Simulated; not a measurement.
# Sn, PBE: a self-consistent calculation at fixed positions

Program: an electronic-structure code (development build), plane waves with its own PAW datasets. The system is an isolated atom, molecule or cluster in a periodic box.

## Input

Lengths are in Å, energies in eV and positions fractional. Keys for the starting density, mixing and convergence are left out.

```yaml
crystal:
  lattice:
    - [9.518259, 0.0, 0.0]
    - [0.0, 8.437124, 0.0]
    - [0.0, 0.0, 9.812605]
  atoms:
    - { symbol: Sn, position: [0.645694, 0.734493, 0.885308] }
kpoints:
  mp_grid: { grid: [1, 1, 1], shift: [0.0, 0.0, 0.0] }
magnetization:
  spin_polarized: false
scf:
  occupations: { method: fermi_dirac }
  lower_state_search: "off"
hamiltonian:
  pseudopotentials: { kind: paw }
  xc: pbe
basis:
  ecutwfc: 420
```

## Result

- Free energy: -6020.7499 eV per cell, -6020.7499 eV per atom (its zero depends on the PAW datasets)
- Energy extrapolated to zero smearing: -6020.5590 eV per cell
- Valence electrons: 14
- k-points at the start of the run: 1
- Spin: not polarised

Electrons near each atom are the smooth valence density's integral over a sphere (radii in Å: Sn 1.40). The spheres may overlap, only waves up to 11 Å⁻¹ are summed, and the values aren't ionic charges.

| Atom | Electrons |
|---|---|
| Sn 1 | 11.96 |

Long-wave Fourier components of the smooth valence density, as its integral over the cell times exp(-iG·r), in electrons:

| h k l | d, Å | Re | Im |
|---|---|---|---|
| 0 0 1 | 9.813 | 9.83 | 8.63 |
| 1 0 0 | 9.518 | -7.93 | 10.3 |
| 0 1 0 | 8.437 | -1.24 | 12.7 |
| 1 0 1 | 6.832 | -12.0 | 2.37 |
| 1 0 -1 | 6.832 | 0.80 | 12.2 |
| 0 1 1 | 6.397 | -8.78 | 8.23 |
| 0 1 -1 | 6.397 | 7.02 | 9.77 |
| 1 1 0 | 6.314 | -8.75 | -8.20 |
| 1 -1 0 | 6.314 | 10.2 | 6.35 |
| 1 1 1 | 5.310 | -1.10 | -11.3 |
| 1 1 -1 | 5.310 | -11.3 | -0.36 |
| 1 -1 1 | 5.310 | 3.26 | 10.8 |
| 1 -1 -1 | 5.310 | 11.2 | -1.83 |
| 0 0 2 | 4.906 | 1.42 | 10.9 |

This state isn't known to be the ground state.
